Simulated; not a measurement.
# Ti4Ru4, PBE: a self-consistent calculation at fixed positions

Program: an electronic-structure code (development build), plane waves with its own PAW datasets. The cell is a known structure type with other elements put in, at an estimated volume. It was generated, and needn't be a real material.

## Input

Lengths are in Å, energies in eV and positions fractional. Keys for the starting density, mixing and convergence are left out.

```yaml
crystal:
  lattice:
    - [3.425285, 0.0, 0.0]
    - [-1.712643, 2.966387, 0.0]
    - [0.0, 0.0, 11.456618]
  atoms:
    - { symbol: Ti, position: [0.33333, 0.66667, 0.125] }
    - { symbol: Ti, position: [0.66666, 0.33333, 0.625] }
    - { symbol: Ti, position: [0.33333, 0.66667, 0.375] }
    - { symbol: Ti, position: [0.66667, 0.33334, 0.875] }
    - { symbol: Ru, position: [0.0, 0.0, 0.0] }
    - { symbol: Ru, position: [0.0, 0.0, 0.5] }
    - { symbol: Ru, position: [0.66667, 0.33333, 0.25] }
    - { symbol: Ru, position: [0.33334, 0.66667, 0.75] }
kpoints:
  mp_grid: { grid: [6, 6, 2], shift: [0.0, 0.0, 0.0] }
magnetization:
  spin_polarized: false
scf:
  occupations: { method: fermi_dirac }
  lower_state_search: "off"
hamiltonian:
  pseudopotentials: { kind: paw }
  xc: pbe
basis:
  ecutwfc: 420
```

## Result

- Free energy: -33511.6657 eV per cell, -4188.9582 eV per atom (its zero depends on the PAW datasets)
- Energy extrapolated to zero smearing: -33511.5954 eV per cell
- Valence electrons: 112
- k-points at the start of the run: 14
- Spin: not polarised

Electrons near each atom are the smooth valence density's integral over a sphere (radii in Å: Ti 1.40, Ru 1.40). The spheres may overlap, only waves up to 11 Å⁻¹ are summed, and the values aren't ionic charges.

| Atom | Electrons |
|---|---|
| Ti 1 | 11.62 |
| Ti 2 | 11.62 |
| Ti 3 | 11.62 |
| Ti 4 | 11.62 |
| Ru 5 | 15.59 |
| Ru 6 | 15.59 |
| Ru 7 | 15.58 |
| Ru 8 | 15.58 |

Long-wave Fourier components of the smooth valence density, as its integral over the cell times exp(-iG·r), in electrons:

| h k l | d, Å | Re | Im |
|---|---|---|---|
| 0 0 2 | 5.728 | -0.02 | 0.00 |
| 1 0 0 | 2.966 | -4.90 | 0.00 |
| 0 1 0 | 2.966 | -4.90 | 0.00 |
| 1 -1 0 | 2.966 | -4.90 | 0.00 |
| 0 1 1 | 2.872 | 1.20 | 0.00 |
| 0 1 -1 | 2.872 | -1.20 | 0.00 |
| 1 0 1 | 2.872 | -1.20 | 0.00 |
| 1 0 -1 | 2.872 | 1.20 | 0.00 |
| 1 -1 1 | 2.872 | 1.20 | 0.00 |
| 1 -1 -1 | 2.872 | -1.20 | 0.00 |
| 0 0 4 | 2.864 | 9.15 | 0.00 |
| 0 1 2 | 2.634 | 25.5 | 0.00 |
| 0 1 -2 | 2.634 | 25.5 | 0.00 |
| 1 0 2 | 2.634 | 25.5 | 0.00 |

This state isn't known to be the ground state.
